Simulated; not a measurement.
# Si2Se2Zr2, PBE: a self-consistent calculation at fixed positions

Program: an electronic-structure code (development build), plane waves with its own PAW datasets. The cell is strained, with displaced atoms. It was generated, and needn't be a real material.

## Input

Lengths are in Å, energies in eV and positions fractional. Keys for the starting density, mixing and convergence are left out.

```yaml
crystal:
  lattice:
    - [3.608891, -0.016901, 0.052247]
    - [-0.016901, 3.743923, -0.070023]
    - [0.120526, -0.161531, 8.382848]
  atoms:
    - { symbol: Si, position: [0.990631, 0.024019, 0.005205] }
    - { symbol: Si, position: [0.524772, 0.501407, 0.004792] }
    - { symbol: Se, position: [0.488491, 0.999054, 0.601712] }
    - { symbol: Se, position: [0.979113, 0.502907, 0.378551] }
    - { symbol: Zr, position: [0.478417, 0.97723, 0.249289] }
    - { symbol: Zr, position: [0.952019, 0.479606, 0.723471] }
kpoints:
  mp_grid: { grid: [5, 5, 2], shift: [0.5, 0.5, 0.5] }
magnetization:
  spin_polarized: false
scf:
  occupations: { method: gaussian, width: 0.081 }
  lower_state_search: "off"
hamiltonian:
  pseudopotentials: { kind: paw }
  xc: pbe
basis:
  ecutwfc: 420
```

## Result

- Free energy: -20583.3619 eV per cell, -3430.5603 eV per atom (its zero depends on the PAW datasets)
- Energy extrapolated to zero smearing: -20583.3596 eV per cell
- Valence electrons: 64
- k-points at the start of the run: 25
- Spin: not polarised

Electrons near each atom are the smooth valence density's integral over a sphere (radii in Å: Si 1.40, Se 1.40, Zr 1.40). The spheres may overlap, only waves up to 11 Å⁻¹ are summed, and the values aren't ionic charges.

| Atom | Electrons |
|---|---|
| Si 1 | 3.45 |
| Si 2 | 3.47 |
| Se 3 | 15.20 |
| Se 4 | 15.18 |
| Zr 5 | 10.09 |
| Zr 6 | 9.98 |

Long-wave Fourier components of the smooth valence density, as the integral over the cell of the density times exp(-iG·r), in electrons:

| h k l | d, Å | Re | Im |
|---|---|---|---|
| 0 0 1 | 8.376 | -17.9 | -1.80 |
| 0 0 2 | 4.188 | -7.18 | -2.44 |
| 0 1 0 | 3.742 | 0.01 | 0.15 |
| 1 0 0 | 3.608 | -0.36 | 2.25 |
| 0 1 -1 | 3.465 | -1.77 | -2.02 |
| 0 1 1 | 3.369 | 2.12 | 1.64 |
| 1 0 1 | 3.348 | -1.41 | -2.51 |
| 1 0 -1 | 3.280 | 1.16 | 1.76 |
| 0 1 -2 | 2.844 | 2.61 | 18.7 |
| 0 0 3 | 2.792 | 14.3 | 2.41 |
| 1 0 2 | 2.773 | -3.57 | 17.8 |
| 0 1 2 | 2.739 | 1.85 | -18.7 |
| 1 0 -2 | 2.696 | -0.45 | -18.9 |
| 1 -1 0 | 2.608 | -28.1 | -2.89 |

This state isn't known to be the ground state.
